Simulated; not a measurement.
# NiO2H2, HSE06: a self-consistent calculation at fixed positions

Program: an electronic-structure code (development build), plane waves with its own PAW datasets. The cell is a known structure type with other elements put in, at an estimated volume. It was generated, and needn't be a real material.

## Input

Lengths are in Å, energies in eV and positions fractional. Keys for the starting density, mixing and convergence are left out.

```yaml
crystal:
  lattice:
    - [3.18483132, 0.0, 0.0]
    - [-1.59241566, 2.75814817, 0.0]
    - [0.0, 0.0, 4.65129367]
  atoms:
    - { symbol: Ni, position: [0.0, 0.0, 0.0], spin: 2.0 }
    - { symbol: O, position: [0.3333, 0.6667, 0.2246] }
    - { symbol: O, position: [0.6667, 0.3333, 0.7754] }
    - { symbol: H, position: [0.3333, 0.6667, 0.429] }
    - { symbol: H, position: [0.6667, 0.3333, 0.571] }
kpoints:
  mp_grid: { grid: [4, 4, 2], shift: [0, 0, 0] }
magnetization:
  spin_polarized: true
scf:
  occupations: { method: fermi_dirac }
hamiltonian:
  pseudopotentials: { kind: paw }
  xc: hse06
basis:
  ecutwfc: 420
```

## Result

The hybrid ran on the mesh above. Its free energy and density were then corrected to a 6×6×4 mesh, by adding the change that a PBE run showed between the two meshes.

- Free energy: -7004.9523 eV per cell, -1400.9905 eV per atom (its zero depends on the PAW datasets)
- Valence electrons: 32
- k-points at the start of the run: 14
- Spin: collinear
- Total spin moment of the cell: about 2.0 μB

Electrons near each atom are the smooth valence density's integral over a sphere (radii in Å: Ni 1.38, O 0.95, H 0.66). The spheres may overlap, only waves up to 11 Å⁻¹ are summed, and the values aren't ionic charges. The spin moments are the program's own, from other spheres that don't overlap.

| Atom | Electrons | Spin moment, μB |
|---|---|---|
| Ni 1 | 17.34 | 1.75 |
| O 2 | 5.91 | 0.05 |
| O 3 | 5.91 | 0.05 |
| H 4 | 1.10 | 0.00 |
| H 5 | 1.10 | 0.00 |

Long-wave Fourier components of the smooth valence density, as its integral over the cell times exp(-iG·r), in electrons:

| h k l | d, Å | Re | Im |
|---|---|---|---|
| 0 0 1 | 4.651 | 16.1 | 0.00 |
| 0 1 0 | 2.758 | 8.18 | 0.00 |
| 1 0 0 | 2.758 | 8.18 | 0.00 |
| 1 -1 0 | 2.758 | 8.18 | 0.00 |
| 1 0 1 | 2.372 | 4.92 | 0.00 |
| 1 0 -1 | 2.372 | 18.3 | 0.00 |
| 0 1 1 | 2.372 | 18.3 | 0.00 |
| 0 1 -1 | 2.372 | 4.92 | 0.00 |
| 1 -1 1 | 2.372 | 18.3 | 0.00 |
| 1 -1 -1 | 2.372 | 4.92 | 0.00 |
| 0 0 2 | 2.326 | 5.06 | 0.00 |
| 1 0 2 | 1.778 | 10.8 | 0.00 |
| 1 0 -2 | 1.778 | 12.7 | 0.00 |
| 0 1 2 | 1.778 | 12.7 | 0.00 |

This state isn't known to be the ground state.
